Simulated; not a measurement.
# C4O8, PBE: a self-consistent calculation at fixed positions

Program: an electronic-structure code (development build), plane waves with its own PAW datasets. The cell is strained, with displaced atoms. It was generated, and needn't be a real material.

## Input

Lengths are in Å, energies in eV and positions fractional. Keys for the starting density, mixing and convergence are left out.

```yaml
crystal:
  lattice:
    - [-1.808211, 1.776275, 2.977785]
    - [3.583527, -0.012531, -0.012221]
    - [1.783148, 5.351944, -3.006701]
  atoms:
    - { symbol: C, position: [0.002175, 0.010606, 0.002683] }
    - { symbol: C, position: [0.452738, 0.989158, 0.500303] }
    - { symbol: C, position: [0.141642, 0.234273, 0.594213] }
    - { symbol: C, position: [0.629364, 0.26969, 0.119324] }
    - { symbol: O, position: [0.277119, 0.354955, 0.073105] }
    - { symbol: O, position: [0.818195, 0.311186, 0.544497] }
    - { symbol: O, position: [0.199116, 0.140368, 0.443932] }
    - { symbol: O, position: [0.683359, 0.117776, 0.920413] }
    - { symbol: O, position: [0.075524, 0.929105, 0.82798] }
    - { symbol: O, position: [0.593579, 0.914233, 0.313236] }
    - { symbol: O, position: [0.405569, 0.656173, 0.659576] }
    - { symbol: O, position: [0.929681, 0.609097, 0.166959] }
kpoints:
  mp_grid: { grid: [5, 6, 3], shift: [0.5, 0.5, 0.0] }
magnetization:
  spin_polarized: false
scf:
  occupations: { method: fermi_dirac }
  lower_state_search: "off"
hamiltonian:
  pseudopotentials: { kind: paw }
  xc: pbe
basis:
  ecutwfc: 420
```

## Result

- Free energy: -5526.1745 eV per cell, -460.5145 eV per atom (its zero depends on the PAW datasets)
- Energy extrapolated to zero smearing: -5526.1745 eV per cell
- Valence electrons: 64
- k-points at the start of the run: 45
- Spin: not polarised

Electrons near each atom are the smooth valence density's integral over a sphere (radii in Å: C 1.06, O 0.95). The spheres may overlap, only waves up to 11 Å⁻¹ are summed, and the values aren't ionic charges.

| Atom | Electrons |
|---|---|
| C 1 | 5.58 |
| C 2 | 5.88 |
| C 3 | 5.76 |
| C 4 | 4.95 |
| O 5 | 5.98 |
| O 6 | 6.09 |
| O 7 | 6.43 |
| O 8 | 5.81 |
| O 9 | 6.05 |
| O 10 | 5.92 |
| O 11 | 6.09 |
| O 12 | 6.10 |

Long-wave Fourier components of the smooth valence density, as its integral over the cell times exp(-iG·r), in electrons:

| h k l | d, Å | Re | Im |
|---|---|---|---|
| 0 0 1 | 6.139 | -0.68 | -0.93 |
| 1 0 0 | 3.458 | 1.34 | -1.40 |
| 1 -1 0 | 3.102 | -1.26 | 2.63 |
| 1 -1 -1 | 3.080 | 5.63 | -5.56 |
| 0 1 1 | 3.076 | -1.59 | 3.28 |
| 0 0 2 | 3.070 | 7.43 | -4.16 |
| 0 1 0 | 3.061 | 7.48 | -7.22 |
| 1 0 1 | 3.048 | 6.95 | 4.34 |
| 1 0 -1 | 2.979 | 0.56 | 1.38 |
| 1 -1 1 | 2.536 | 0.44 | -2.81 |
| 0 1 2 | 2.518 | 1.07 | 2.21 |
| 1 -1 -2 | 2.500 | -0.51 | -0.22 |
| 0 1 -1 | 2.494 | -0.14 | -1.42 |
| 1 0 2 | 2.326 | -0.96 | -1.62 |

This state isn't known to be the ground state.
